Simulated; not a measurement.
# Se2Na4, a composed functional: a self-consistent calculation at fixed positions

Program: an electronic-structure code (development build), plane waves with its own PAW datasets. The cell is disordered. It was generated, and needn't be a real material.

## Input

Lengths are in Å, energies in eV and positions fractional. Keys for the starting density, mixing and convergence are left out.

```yaml
crystal:
  lattice:
    - [6.314362, 1.028143, 0.363146]
    - [0.062833, 4.961154, -0.72307]
    - [0.244422, -0.800821, 5.307594]
  atoms:
    - { symbol: Se, position: [0.351108, 0.482625, 0.697077] }
    - { symbol: Se, position: [0.454936, 0.953788, 0.976015] }
    - { symbol: Na, position: [0.689597, 0.009096, 0.461022] }
    - { symbol: Na, position: [0.215012, 0.89895, 0.436089] }
    - { symbol: Na, position: [0.968517, 0.383905, 0.24254] }
    - { symbol: Na, position: [0.916972, 0.774453, 0.874911] }
kpoints:
  mp_grid: { grid: [3, 4, 4], shift: [0.0, 0.0, 0.0] }
magnetization:
  spin_polarized: false
scf:
  occupations: { method: gaussian, width: 0.0116 }
  lower_state_search: "off"
hamiltonian:
  pseudopotentials: { kind: paw }
  xc:
    exchange: { pbe: { weight: 1.0, kappa: 1.235, mu: 0.2288 } }
    correlation: pbe
basis:
  ecutwfc: 420
```

## Result

- Free energy: -16916.7415 eV per cell, -2819.4569 eV per atom (its zero depends on the PAW datasets)
- Energy extrapolated to zero smearing: -16916.7413 eV per cell
- Valence electrons: 68
- k-points at the start of the run: 26
- Spin: not polarised

Electrons near each atom are the smooth valence density's integral over a sphere (radii in Å: Se 1.40, Na 1.40). The spheres may overlap, only waves up to 11 Å⁻¹ are summed, and the values aren't ionic charges.

| Atom | Electrons |
|---|---|
| Se 1 | 14.90 |
| Se 2 | 14.88 |
| Na 3 | 8.31 |
| Na 4 | 8.30 |
| Na 5 | 8.25 |
| Na 6 | 8.30 |

Long-wave Fourier components of the smooth valence density, as its integral over the cell times exp(-iG·r), in electrons:

| h k l | d, Å | Re | Im |
|---|---|---|---|
| 1 0 0 | 6.267 | -8.86 | -10.6 |
| 0 0 1 | 5.099 | 0.24 | 7.94 |
| 0 1 0 | 4.708 | 8.83 | 9.00 |
| 1 0 1 | 4.237 | 4.31 | -9.37 |
| 1 1 0 | 4.173 | -8.26 | 7.51 |
| 0 1 -1 | 4.152 | 12.0 | 13.6 |
| 1 0 -1 | 3.723 | -11.2 | 13.7 |
| 1 1 -1 | 3.568 | 2.58 | -12.8 |
| 1 -1 0 | 3.456 | -11.2 | 6.85 |
| 1 -1 1 | 3.363 | -7.59 | 9.82 |
| 2 0 0 | 3.134 | 4.72 | 17.4 |
| 0 1 1 | 3.027 | -3.81 | -2.16 |
| 1 1 1 | 2.972 | -33.3 | -2.37 |
| 2 1 0 | 2.879 | -4.84 | -13.4 |

This state isn't known to be the ground state.
